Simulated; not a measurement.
# Ho2O8V2, PBE: a self-consistent calculation at fixed positions

Program: an electronic-structure code (development build), plane waves with its own PAW datasets. The cell is disordered. It was generated, and needn't be a real material.

## Input

Lengths are in Å, energies in eV and positions fractional. Keys for the starting density, mixing and convergence are left out.

```yaml
crystal:
  lattice:
    - [6.144894, -0.872429, -1.097591]
    - [-0.151862, 5.518459, -0.187221]
    - [1.01718, 0.397449, 4.793216]
  atoms:
    - { symbol: Ho, position: [0.473734, 0.491516, 0.833356] }
    - { symbol: Ho, position: [0.768885, 0.286397, 0.339411] }
    - { symbol: O, position: [0.299626, 0.216451, 0.362636] }
    - { symbol: O, position: [0.11843, 0.694907, 0.915099] }
    - { symbol: O, position: [0.901915, 0.589761, 0.702732] }
    - { symbol: O, position: [0.561291, 0.838503, 0.330734] }
    - { symbol: O, position: [0.110352, 0.299555, 0.045944] }
    - { symbol: O, position: [0.177591, 0.001573, 0.023399] }
    - { symbol: O, position: [0.443208, 0.953706, 0.942246] }
    - { symbol: O, position: [0.078121, 0.37102, 0.692814] }
    - { symbol: V, position: [0.187353, 0.709967, 0.383647] }
    - { symbol: V, position: [0.829424, 0.956406, 0.857218] }
kpoints:
  mp_grid: { grid: [3, 4, 4], shift: [0.5, 0.5, 0.5] }
magnetization:
  spin_polarized: false
scf:
  occupations: { method: fermi_dirac }
  lower_state_search: "off"
hamiltonian:
  pseudopotentials: { kind: paw }
  xc: pbe
basis:
  ecutwfc: 420
```

## Result

- Free energy: -32977.0964 eV per cell, -2748.0914 eV per atom (its zero depends on the PAW datasets)
- Energy extrapolated to zero smearing: -32976.2642 eV per cell
- Valence electrons: 116
- k-points at the start of the run: 24
- Spin: not polarised

Electrons near each atom are the smooth valence density's integral over a sphere (radii in Å: Ho 1.40, O 0.95, V 1.40). The spheres may overlap, only waves up to 11 Å⁻¹ are summed, and the values aren't ionic charges.

| Atom | Electrons |
|---|---|
| Ho 1 | 18.81 |
| Ho 2 | 18.87 |
| O 3 | 5.34 |
| O 4 | 5.45 |
| O 5 | 5.50 |
| O 6 | 5.37 |
| O 7 | 5.42 |
| O 8 | 5.40 |
| O 9 | 5.38 |
| O 10 | 5.44 |
| V 11 | 11.55 |
| V 12 | 11.64 |

Long-wave Fourier components of the smooth valence density, as its integral over the cell times exp(-iG·r), in electrons:

| h k l | d, Å | Re | Im |
|---|---|---|---|
| 1 0 0 | 6.220 | 1.79 | -2.19 |
| 0 1 0 | 5.447 | -11.0 | -4.97 |
| 0 0 1 | 4.910 | 8.40 | 5.15 |
| 1 -1 0 | 4.468 | -8.26 | 6.26 |
| 1 0 1 | 3.907 | -2.39 | -9.38 |
| 1 1 0 | 3.807 | 16.5 | 3.32 |
| 1 0 -1 | 3.803 | -4.53 | -5.60 |
| 0 1 1 | 3.733 | -2.91 | -6.48 |
| 0 1 -1 | 3.567 | 19.2 | 15.8 |
| 1 -1 -1 | 3.334 | 24.1 | -22.1 |
| 1 -1 1 | 3.276 | 15.0 | 28.7 |
| 2 0 0 | 3.110 | -5.49 | -0.32 |
| 1 1 1 | 3.083 | -12.3 | -1.60 |
| 1 1 -1 | 2.939 | 12.0 | 5.25 |

This state isn't known to be the ground state.
